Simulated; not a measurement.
# IrO6Ba2P, r2SCAN: a self-consistent calculation at fixed positions

Program: an electronic-structure code (development build), plane waves with its own PAW datasets. The cell is a known structure type with other elements put in, then strained and with its atoms displaced. It was generated, and needn't be a real material.

## Input

Lengths are in Å, energies in eV and positions fractional. Keys for the starting density, mixing and convergence are left out.

```yaml
crystal:
  lattice:
    - [5.874154, -0.005547, -0.004247]
    - [2.889527, 5.080711, 0.002174]
    - [2.889272, 1.679264, 4.784799]
  atoms:
    - { symbol: Ir, position: [0.510893, 0.469786, 0.48761] }
    - { symbol: O, position: [0.701742, 0.805981, 0.208663] }
    - { symbol: O, position: [0.244743, 0.707191, 0.760199] }
    - { symbol: O, position: [0.736852, 0.267751, 0.739734] }
    - { symbol: O, position: [0.250769, 0.296536, 0.716686] }
    - { symbol: O, position: [0.276267, 0.729022, 0.271475] }
    - { symbol: O, position: [0.72607, 0.289188, 0.249258] }
    - { symbol: Ba, position: [0.276675, 0.273691, 0.194092] }
    - { symbol: Ba, position: [0.773687, 0.735367, 0.727189] }
    - { symbol: P, position: [0.055805, 0.948434, 0.986909] }
kpoints:
  mp_grid: { grid: [4, 4, 4], shift: [0.0, 0.0, 0.0] }
magnetization:
  spin_polarized: false
scf:
  occupations: { method: fermi_dirac }
  lower_state_search: "off"
hamiltonian:
  pseudopotentials: { kind: paw }
  xc: r2scan
basis:
  ecutwfc: 500
```

## Result

- Free energy: -28048.2440 eV per cell, -2804.8244 eV per atom (its zero depends on the PAW datasets)
- Energy extrapolated to zero smearing: -28048.1199 eV per cell
- Valence electrons: 78
- k-points at the start of the run: 36
- Spin: not polarised

Electrons near each atom are the smooth valence density's integral over a sphere (radii in Å: Ir 1.40, O 0.95, Ba 1.40, P 1.39). The spheres may overlap, only waves up to 11 Å⁻¹ are summed, and the values aren't ionic charges.

| Atom | Electrons |
|---|---|
| Ir 1 | 17.09 |
| O 2 | 5.57 |
| O 3 | 5.68 |
| O 4 | 5.64 |
| O 5 | 5.75 |
| O 6 | 5.73 |
| O 7 | 5.80 |
| Ba 8 | 7.41 |
| Ba 9 | 7.37 |
| P 10 | 4.16 |

Long-wave Fourier components of the smooth valence density, as its integral over the cell times exp(-iG·r), in electrons:

| h k l | d, Å | Re | Im |
|---|---|---|---|
| 1 0 0 | 4.822 | -14.1 | -0.31 |
| 0 1 0 | 4.795 | -15.4 | -1.66 |
| 0 0 1 | 4.785 | -9.32 | -0.37 |
| 1 1 1 | 4.764 | -14.1 | -2.47 |
| 1 1 0 | 4.152 | 14.6 | 5.93 |
| 1 0 1 | 4.151 | 13.8 | 3.74 |
| 0 1 1 | 4.145 | 14.5 | 0.89 |
| 1 -1 0 | 2.949 | 7.65 | -0.49 |
| 1 0 -1 | 2.945 | 8.13 | -5.01 |
| 2 1 1 | 2.937 | 9.13 | 0.72 |
| 0 1 -1 | 2.934 | 9.29 | 4.33 |
| 1 2 1 | 2.922 | 8.79 | 5.36 |
| 1 1 2 | 2.918 | 7.60 | 7.74 |
| 1 -1 -1 | 2.513 | -7.14 | 2.03 |

This state isn't known to be the ground state.
